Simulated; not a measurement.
# Pt6Zn2, LDA with spin-orbit coupling: a self-consistent calculation at fixed positions

Program: an electronic-structure code (development build), plane waves with its own PAW datasets. The cell is strained, with displaced atoms. It was generated, and needn't be a real material.

## Input

Lengths are in Å, energies in eV and positions fractional. Keys for the starting density, mixing and convergence are left out.

```yaml
crystal:
  lattice:
    - [3.770289, 0.03979, -3.871281]
    - [0.005475, 3.874924, -0.034314]
    - [3.854016, -0.028839, 3.955008]
  atoms:
    - { symbol: Pt, position: [0.25748, 0.520931, 0.765274] }
    - { symbol: Pt, position: [0.735725, 0.484391, 0.252751] }
    - { symbol: Pt, position: [0.003571, 0.981432, 0.52134] }
    - { symbol: Pt, position: [0.472925, 0.004582, 0.00569] }
    - { symbol: Pt, position: [0.244158, 0.505689, 0.281044] }
    - { symbol: Pt, position: [0.751614, 0.498619, 0.765509] }
    - { symbol: Zn, position: [0.016024, 0.941375, 0.010645] }
    - { symbol: Zn, position: [0.514082, 0.02138, 0.518799] }
kpoints:
  mp_grid: { grid: [4, 5, 3], shift: [0.5, 0.5, 0.0] }
magnetization:
  noncollinear: true
  spin_orbit: true
scf:
  occupations: { method: fermi_dirac, width: 0.0103 }
hamiltonian:
  pseudopotentials: { kind: paw_fr }
  xc: lda
basis:
  ecutwfc: 420
```

## Result

- Free energy: -80164.1070 eV per cell, -10020.5134 eV per atom (its zero depends on the PAW datasets)
- Energy extrapolated to zero smearing: -80164.1048 eV per cell
- Valence electrons: 132
- k-points at the start of the run: 30
- Spin: spinor wavefunctions, with every site's spin moment under 0.01 μB

Electrons near each atom are the smooth valence density's integral over a sphere (radii in Å: Pt 1.40, Zn 1.40). The spheres may overlap, only waves up to 11 Å⁻¹ are summed, and the values aren't ionic charges.

| Atom | Electrons |
|---|---|
| Pt 1 | 17.26 |
| Pt 2 | 17.09 |
| Pt 3 | 17.16 |
| Pt 4 | 17.18 |
| Pt 5 | 17.17 |
| Pt 6 | 17.16 |
| Zn 7 | 11.69 |
| Zn 8 | 11.59 |

Long-wave Fourier components of the smooth valence density, as its integral over the cell times exp(-iG·r), in electrons:

| h k l | d, Å | Re | Im |
|---|---|---|---|
| 0 0 1 | 5.520 | -0.10 | 2.18 |
| 1 0 0 | 5.402 | -1.16 | -3.07 |
| 1 0 -1 | 3.912 | -7.25 | -2.10 |
| 0 1 0 | 3.874 | -7.83 | 4.10 |
| 1 0 1 | 3.812 | -7.05 | -0.71 |
| 0 1 -1 | 3.187 | 1.87 | 1.20 |
| 1 1 0 | 3.170 | 4.09 | 3.69 |
| 0 1 1 | 3.156 | -2.03 | 4.22 |
| 1 -1 0 | 3.127 | -2.90 | -8.17 |
| 1 1 -1 | 2.777 | -4.03 | -3.94 |
| 0 0 2 | 2.760 | -3.42 | 1.67 |
| 1 -1 -1 | 2.729 | -4.00 | -5.60 |
| 1 1 1 | 2.721 | -4.00 | -3.60 |
| 1 -1 1 | 2.713 | -4.46 | -5.57 |

This state isn't known to be the ground state.
